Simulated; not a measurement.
# Zn2C2O6, a composed functional: a self-consistent calculation at fixed positions

Program: an electronic-structure code (development build), plane waves with its own PAW datasets. The cell is a slab in vacuum. It was generated, and needn't be a real material.

## Input

Lengths are in Å, energies in eV and positions fractional. Keys for the starting density, mixing and convergence are left out.

```yaml
crystal:
  lattice:
    - [4.533775, 0.0, 0.0]
    - [-1.992057, -5.232632, 0.0]
    - [0.0, 0.0, 14.795211]
  atoms:
    - { symbol: Zn, position: [0.868532, 0.079466, 0.094846] }
    - { symbol: Zn, position: [0.154506, 0.684579, 0.226679] }
    - { symbol: C, position: [0.198375, 0.777786, 0.031247] }
    - { symbol: C, position: [0.519246, 0.383076, 0.167252] }
    - { symbol: O, position: [0.481531, 0.779019, 0.029868] }
    - { symbol: O, position: [0.087101, 0.818654, 0.104286] }
    - { symbol: O, position: [0.63679, 0.924506, 0.21623] }
    - { symbol: O, position: [0.227018, 0.39343, 0.157203] }
    - { symbol: O, position: [0.59664, 0.319041, 0.092128] }
    - { symbol: O, position: [0.651365, 0.44337, 0.227945] }
kpoints:
  mp_grid: { grid: [4, 4, 1], shift: [0.5, 0.0, 0.0] }
magnetization:
  spin_polarized: false
scf:
  occupations: { method: gaussian, width: 0.1005 }
  lower_state_search: "off"
hamiltonian:
  pseudopotentials: { kind: paw }
  xc: { exchange: { rpw86: 0.66, pbe: 0.34 }, correlation: pbe }
basis:
  ecutwfc: 420
```

## Result

- Free energy: -10600.8727 eV per cell, -1060.0873 eV per atom (its zero depends on the PAW datasets)
- Energy extrapolated to zero smearing: -10600.8578 eV per cell
- Valence electrons: 68
- k-points at the start of the run: 8
- Spin: not polarised

Electrons near each atom are the smooth valence density's integral over a sphere (radii in Å: Zn 1.40, C 1.06, O 0.95). The spheres may overlap, only waves up to 11 Å⁻¹ are summed, and the values aren't ionic charges.

| Atom | Electrons |
|---|---|
| Zn 1 | 11.24 |
| Zn 2 | 11.13 |
| C 3 | 5.12 |
| C 4 | 6.98 |
| O 5 | 5.81 |
| O 6 | 5.98 |
| O 7 | 5.41 |
| O 8 | 5.89 |
| O 9 | 5.99 |
| O 10 | 6.32 |

Long-wave Fourier components of the smooth valence density, as its integral over the cell times exp(-iG·r), in electrons:

| h k l | d, Å | Re | Im |
|---|---|---|---|
| 0 0 1 | 14.795 | 38.0 | -46.9 |
| 0 0 2 | 7.398 | -9.01 | -40.0 |
| 0 1 0 | 5.233 | -0.47 | 7.90 |
| 0 1 1 | 4.933 | 9.02 | 6.98 |
| 0 1 -1 | 4.933 | 0.67 | -1.70 |
| 0 0 3 | 4.932 | -16.2 | -7.10 |
| 0 1 2 | 4.272 | 8.04 | -4.19 |
| 0 1 -2 | 4.272 | 13.6 | 0.59 |
| 1 0 0 | 4.237 | -0.82 | -0.21 |
| 1 -1 0 | 4.078 | -7.89 | 3.43 |
| 1 0 1 | 4.073 | -0.51 | 0.25 |
| 1 0 -1 | 4.073 | 0.09 | 1.13 |
| 1 -1 1 | 3.932 | -1.90 | 10.0 |
| 1 -1 -1 | 3.932 | -2.53 | -1.28 |

This state isn't known to be the ground state.
